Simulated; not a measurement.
# Hg2Cs4Se4, PBE: a self-consistent calculation at fixed positions

Program: an electronic-structure code (development build), plane waves with its own PAW datasets. The cell matches entry 4349600 of the Crystallography Open Database, at 1.008 times its volume per atom.

## Input

Lengths are in Å, energies in eV and positions fractional. Keys for the starting density, mixing and convergence are left out.

```yaml
crystal:
  lattice:
    - [8.205332, 0.0, 0.0]
    - [0.0, 10.355988, 0.0]
    - [0.0, 0.0, 4.722961]
  atoms:
    - { symbol: Hg, position: [0.5, 0.5, 0.0] }
    - { symbol: Hg, position: [0.0, 0.0, 0.0] }
    - { symbol: Cs, position: [0.39222, 0.83311, 0.5] }
    - { symbol: Cs, position: [0.60778, 0.16689, 0.5] }
    - { symbol: Cs, position: [0.89222, 0.66689, 0.5] }
    - { symbol: Cs, position: [0.10778, 0.33311, 0.5] }
    - { symbol: Se, position: [0.23025, 0.59445, 0.0] }
    - { symbol: Se, position: [0.76975, 0.40555, 0.0] }
    - { symbol: Se, position: [0.73025, 0.90555, 0.0] }
    - { symbol: Se, position: [0.26975, 0.09445, 0.0] }
kpoints:
  mp_grid: { grid: [3, 2, 4], shift: [0.5, 0.5, 0.5] }
magnetization:
  spin_polarized: false
scf:
  occupations: { method: fermi_dirac }
  lower_state_search: "off"
hamiltonian:
  pseudopotentials: { kind: paw }
  xc: pbe
basis:
  ecutwfc: 420
```

## Result

- Free energy: -72195.1272 eV per cell, -7219.5127 eV per atom (its zero depends on the PAW datasets)
- Energy extrapolated to zero smearing: -72195.1272 eV per cell
- Valence electrons: 140
- k-points at the start of the run: 4
- Spin: not polarised

Electrons near each atom are the smooth valence density's integral over a sphere (radii in Å: Hg 1.40, Cs 1.40, Se 1.40). The spheres may overlap, only waves up to 11 Å⁻¹ are summed, and the values aren't ionic charges.

| Atom | Electrons |
|---|---|
| Hg 1 | 18.68 |
| Hg 2 | 18.68 |
| Cs 3 | 6.71 |
| Cs 4 | 6.71 |
| Cs 5 | 6.71 |
| Cs 6 | 6.71 |
| Se 7 | 15.04 |
| Se 8 | 15.04 |
| Se 9 | 15.04 |
| Se 10 | 15.04 |

Long-wave Fourier components of the smooth valence density, as its integral over the cell times exp(-iG·r), in electrons:

| h k l | d, Å | Re | Im |
|---|---|---|---|
| 1 1 0 | 6.431 | 18.9 | 0.00 |
| 1 -1 0 | 6.431 | 18.9 | 0.00 |
| 0 2 0 | 5.178 | 42.7 | 0.00 |
| 0 0 1 | 4.723 | 64.9 | 0.00 |
| 1 2 0 | 4.379 | -37.9 | 0.00 |
| 1 -2 0 | 4.379 | 37.9 | 0.00 |
| 2 0 0 | 4.103 | -16.0 | 0.00 |
| 2 1 0 | 3.814 | -8.36 | 0.00 |
| 2 -1 0 | 3.814 | 8.36 | 0.00 |
| 1 1 1 | 3.807 | 31.1 | 0.00 |
| 1 1 -1 | 3.807 | 31.1 | 0.00 |
| 1 -1 1 | 3.807 | 31.1 | 0.00 |
| 1 -1 -1 | 3.807 | 31.1 | 0.00 |
| 0 2 1 | 3.489 | 53.5 | 0.00 |

This state isn't known to be the ground state.
